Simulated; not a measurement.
# TiS2Li, r2SCANh: a self-consistent calculation at fixed positions

Program: an electronic-structure code (development build), plane waves with its own PAW datasets. The cell is strained, with displaced atoms. It was generated, and needn't be a real material.

## Input

Lengths are in Å, energies in eV and positions fractional. Keys for the starting density, mixing and convergence are left out.

```yaml
crystal:
  lattice:
    - [3.42334, 0.015149, -0.010057]
    - [-1.69855, 3.013889, 0.030351]
    - [-0.016818, 0.048896, 5.73403]
  atoms:
    - { symbol: Ti, position: [0.932431, 0.969419, 0.979503], spin: 1.0 }
    - { symbol: S, position: [0.362168, 0.693462, 0.302554] }
    - { symbol: S, position: [0.698381, 0.338635, 0.73044] }
    - { symbol: Li, position: [0.00272, 0.988693, 0.490161] }
kpoints:
  mp_grid: { grid: [6, 6, 3], shift: [0, 0, 0] }
magnetization:
  spin_polarized: true
scf:
  occupations: { method: fermi_dirac }
hamiltonian:
  pseudopotentials: { kind: paw }
  xc: r2scanh
basis:
  ecutwfc: 500
```

## Result

- Free energy: -4525.6131 eV per cell, -1131.4033 eV per atom (its zero depends on the PAW datasets)
- Energy extrapolated to zero smearing: -4525.6113 eV per cell
- Valence electrons: 27
- k-points at the start of the run: 56
- Spin: collinear
- Total spin moment of the cell: about 1.0 μB

Electrons near each atom are the smooth valence density's integral over a sphere (radii in Å: Ti 1.40, S 1.32, Li 1.40). The spheres may overlap, only waves up to 11 Å⁻¹ are summed, and the values aren't ionic charges. The spin moments are the program's own, from other spheres that don't overlap.

| Atom | Electrons | Spin moment, μB |
|---|---|---|
| Ti 1 | 10.86 | 0.74 |
| S 2 | 5.45 | -0.01 |
| S 3 | 5.57 | -0.02 |
| Li 4 | 3.59 | 0.00 |

Long-wave Fourier components of the smooth valence density, as the integral over the cell of the density times exp(-iG·r), in electrons:

| h k l | d, Å | Re | Im |
|---|---|---|---|
| 0 0 1 | 5.733 | 5.35 | 1.31 |
| 0 1 0 | 3.021 | 6.69 | 1.78 |
| 1 0 0 | 2.990 | 5.84 | 3.47 |
| 1 -1 0 | 2.967 | 5.88 | 1.77 |
| 0 0 2 | 2.867 | 4.13 | 3.03 |
| 0 1 1 | 2.692 | 8.59 | 0.98 |
| 1 0 1 | 2.654 | 0.76 | 4.31 |
| 0 1 -1 | 2.654 | 1.51 | 0.40 |
| 1 -1 -1 | 2.650 | 1.90 | 0.92 |
| 1 0 -1 | 2.647 | 8.47 | 1.70 |
| 1 -1 1 | 2.621 | 7.93 | 1.59 |
| 0 1 2 | 2.097 | 6.13 | 2.52 |
| 1 -1 -2 | 2.076 | 8.19 | -0.23 |
| 1 0 2 | 2.072 | 6.71 | 2.71 |

This state isn't known to be the ground state. A hybrid can settle in a wrong state on a partly filled d or f shell, so these values are doubtful.
